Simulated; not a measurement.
# ErB, a composed functional: a self-consistent calculation at fixed positions

Program: an electronic-structure code (development build), plane waves with its own PAW datasets. The system is an isolated atom, molecule or cluster in a periodic box.

## Input

Lengths are in Å, energies in eV and positions fractional. Keys for the starting density, mixing and convergence are left out.

```yaml
crystal:
  lattice:
    - [13.999157, 0.0, 0.0]
    - [0.0, 14.303081, 0.0]
    - [0.0, 0.0, 11.621751]
  atoms:
    - { symbol: Er, position: [0.953754, 0.840525, 0.323036] }
    - { symbol: B, position: [0.778596, 0.021525, 0.384586] }
kpoints:
  mp_grid: { grid: [1, 1, 1], shift: [0.0, 0.0, 0.0] }
magnetization:
  spin_polarized: false
scf:
  occupations: { method: fermi_dirac }
  lower_state_search: "off"
hamiltonian:
  pseudopotentials: { kind: paw }
  xc: { exchange: { pbe: 0.79, b88: 0.21 }, correlation: pbesol }
basis:
  ecutwfc: 420
```

## Result

- Free energy: -12255.4840 eV per cell, -6127.7420 eV per atom (its zero depends on the PAW datasets)
- Energy extrapolated to zero smearing: -12255.0819 eV per cell
- Valence electrons: 25
- k-points at the start of the run: 1
- Spin: not polarised

Electrons near each atom are the smooth valence density's integral over a sphere (radii in Å: Er 1.40, B 1.15). The spheres may overlap, only waves up to 11 Å⁻¹ are summed, and the values aren't ionic charges.

| Atom | Electrons |
|---|---|
| Er 1 | 19.90 |
| B 2 | 1.91 |

Long-wave Fourier components of the smooth valence density, as its integral over the cell times exp(-iG·r), in electrons:

| h k l | d, Å | Re | Im |
|---|---|---|---|
| 0 1 0 | 14.303 | 14.5 | 17.5 |
| 1 0 0 | 13.999 | 20.9 | 9.06 |
| 0 0 1 | 11.622 | -11.5 | -20.8 |
| 1 1 0 | 10.005 | 6.59 | 22.7 |
| 1 -1 0 | 10.005 | 15.9 | -10.7 |
| 0 1 1 | 9.020 | 8.27 | -19.1 |
| 0 1 -1 | 9.020 | -22.2 | 4.39 |
| 1 0 1 | 8.942 | -1.98 | -22.6 |
| 1 0 -1 | 8.942 | -16.2 | 13.3 |
| 1 1 1 | 7.582 | 15.9 | -16.0 |
| 1 1 -1 | 7.582 | -22.1 | -4.97 |
| 1 -1 1 | 7.582 | -16.8 | -9.91 |
| 1 -1 -1 | 7.582 | 3.12 | 17.5 |
| 0 2 0 | 7.152 | -5.81 | 17.4 |

This state isn't known to be the ground state.
